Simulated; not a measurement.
# FeSc3C4, a composed functional: a self-consistent calculation at fixed positions

Program: an electronic-structure code (development build), plane waves with its own PAW datasets. The cell is a slab in vacuum. It was generated, and needn't be a real material.

## Input

Lengths are in Å, energies in eV and positions fractional. Keys for the starting density, mixing and convergence are left out.

```yaml
crystal:
  lattice:
    - [6.671202, 0.0, 0.0]
    - [0.797059, -3.242435, 0.0]
    - [0.0, 0.0, 20.13677334]
  atoms:
    - { symbol: Fe, position: [0.148678, 0.404611, 0.53124604] }
    - { symbol: Sc, position: [0.031862, 0.995133, 0.43614867] }
    - { symbol: Sc, position: [0.473445, 0.766782, 0.49846026] }
    - { symbol: Sc, position: [0.82084, 0.074593, 0.57152625] }
    - { symbol: C, position: [0.774095, 0.635041, 0.42211331] }
    - { symbol: C, position: [0.847115, 0.565452, 0.49251116] }
    - { symbol: C, position: [0.290604, 0.355591, 0.43886088] }
    - { symbol: C, position: [0.453419, 0.277796, 0.57788669] }
kpoints:
  mp_grid: { grid: [3, 6, 1], shift: [0.0, 0.5, 0.0] }
magnetization:
  spin_polarized: true
scf:
  occupations: { method: fermi_dirac }
hamiltonian:
  pseudopotentials: { kind: paw }
  xc:
    exchange: { pbe: { weight: 1.0, kappa: 0.818, mu: 0.1951 } }
    correlation: lda
efield:
  axis: 3
  dipole_correction: true
basis:
  ecutwfc: 420
```

## Result

- Free energy: -11967.8154 eV per cell, -1495.9769 eV per atom (its zero depends on the PAW datasets)
- Energy extrapolated to zero smearing: -11967.6910 eV per cell
- Valence electrons: 65
- k-points at the start of the run: 9
- Spin: collinear
- Total spin moment of the cell: about 1.9 μB

Electrons near each atom are the smooth valence density's integral over a sphere (radii in Å: Fe 1.40, Sc 1.40, C 1.06). The spheres may overlap, only waves up to 11 Å⁻¹ are summed, and the values aren't ionic charges. The spin moments are the program's own, from other spheres that don't overlap.

| Atom | Electrons | Spin moment, μB |
|---|---|---|
| Fe 1 | 15.90 | 1.64 |
| Sc 2 | 9.83 | -0.01 |
| Sc 3 | 9.80 | 0.04 |
| Sc 4 | 9.66 | -0.03 |
| C 5 | 3.74 | 0.01 |
| C 6 | 4.11 | 0.01 |
| C 7 | 3.57 | 0.15 |
| C 8 | 3.46 | -0.09 |

Long-wave Fourier components of the smooth valence density, as its integral over the cell times exp(-iG·r), in electrons:

| h k l | d, Å | Re | Im |
|---|---|---|---|
| 0 0 1 | 20.137 | -60.7 | 1.76 |
| 0 0 2 | 10.068 | 49.0 | -3.31 |
| 0 0 3 | 6.712 | -33.3 | 4.54 |
| 1 0 0 | 6.478 | 10.7 | -4.97 |
| 1 0 1 | 6.167 | -10.7 | 3.74 |
| 1 0 -1 | 6.167 | -8.85 | 7.11 |
| 1 0 2 | 5.448 | 8.86 | -3.91 |
| 1 0 -2 | 5.448 | 5.90 | -9.23 |
| 0 0 4 | 5.034 | 17.3 | -5.49 |
| 1 0 3 | 4.661 | -5.13 | 5.34 |
| 1 0 -3 | 4.661 | -2.56 | 10.4 |
| 0 0 5 | 4.027 | -4.25 | 6.18 |
| 1 0 4 | 3.975 | 0.00 | -7.41 |
| 1 0 -4 | 3.975 | -0.41 | -9.85 |

This state isn't known to be the ground state.
